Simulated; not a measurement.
# BrCsBi2O4, PBE: a self-consistent calculation at fixed positions

Program: an electronic-structure code (development build), plane waves with its own PAW datasets. The cell is a known structure type with other elements put in, then strained and with its atoms displaced. It was generated, and needn't be a real material.

## Input

Lengths are in Å, energies in eV and positions fractional. Keys for the starting density, mixing and convergence are left out.

```yaml
crystal:
  lattice:
    - [4.186261, 0.094212, 0.086413]
    - [0.094212, 4.165187, -0.039379]
    - [0.203275, -0.092633, 9.545741]
  atoms:
    - { symbol: Br, position: [0.943048, 0.009994, 0.497465] }
    - { symbol: Cs, position: [0.008774, 0.023529, 0.988938] }
    - { symbol: Bi, position: [0.526605, 0.472485, 0.726496] }
    - { symbol: Bi, position: [0.547699, 0.520525, 0.286461] }
    - { symbol: O, position: [0.528823, 0.955669, 0.865208] }
    - { symbol: O, position: [0.982383, 0.505016, 0.826276] }
    - { symbol: O, position: [0.48075, 0.023807, 0.168953] }
    - { symbol: O, position: [0.046515, 0.50209, 0.161292] }
kpoints:
  mp_grid: { grid: [4, 4, 2], shift: [0.0, 0.5, 0.5] }
magnetization:
  spin_polarized: false
scf:
  occupations: { method: fermi_dirac, width: 0.0108 }
  lower_state_search: "off"
hamiltonian:
  pseudopotentials: { kind: paw }
  xc: pbe
basis:
  ecutwfc: 420
```

## Result

- Free energy: -35510.7590 eV per cell, -4438.8449 eV per atom (its zero depends on the PAW datasets)
- Energy extrapolated to zero smearing: -35510.7572 eV per cell
- Valence electrons: 70
- k-points at the start of the run: 16
- Spin: not polarised

Electrons near each atom are the smooth valence density's integral over a sphere (radii in Å: Br 1.40, Cs 1.40, Bi 1.40, O 0.95). The spheres may overlap, only waves up to 11 Å⁻¹ are summed, and the values aren't ionic charges.

| Atom | Electrons |
|---|---|
| Br 1 | 6.03 |
| Cs 2 | 6.75 |
| Bi 3 | 12.57 |
| Bi 4 | 12.51 |
| O 5 | 5.48 |
| O 6 | 5.56 |
| O 7 | 5.45 |
| O 8 | 5.46 |

Long-wave Fourier components of the smooth valence density, as its integral over the cell times exp(-iG·r), in electrons:

| h k l | d, Å | Re | Im |
|---|---|---|---|
| 0 0 1 | 9.538 | 8.94 | 0.13 |
| 0 0 2 | 4.769 | -19.0 | 2.92 |
| 1 0 0 | 4.180 | -10.6 | 5.40 |
| 0 1 0 | 4.161 | -11.1 | -0.56 |
| 1 0 1 | 3.890 | 1.67 | -1.95 |
| 0 1 -1 | 3.843 | 3.47 | 1.07 |
| 0 1 1 | 3.786 | 5.63 | -0.56 |
| 1 0 -1 | 3.770 | 5.03 | -3.63 |
| 1 0 2 | 3.212 | 16.1 | -3.43 |
| 0 0 3 | 3.179 | -8.61 | 1.14 |
| 0 1 -2 | 3.168 | 26.0 | -0.31 |
| 0 1 2 | 3.104 | 20.0 | 0.00 |
| 1 0 -2 | 3.079 | 22.3 | -0.64 |
| 1 1 0 | 3.019 | 2.96 | -2.27 |

This state isn't known to be the ground state.
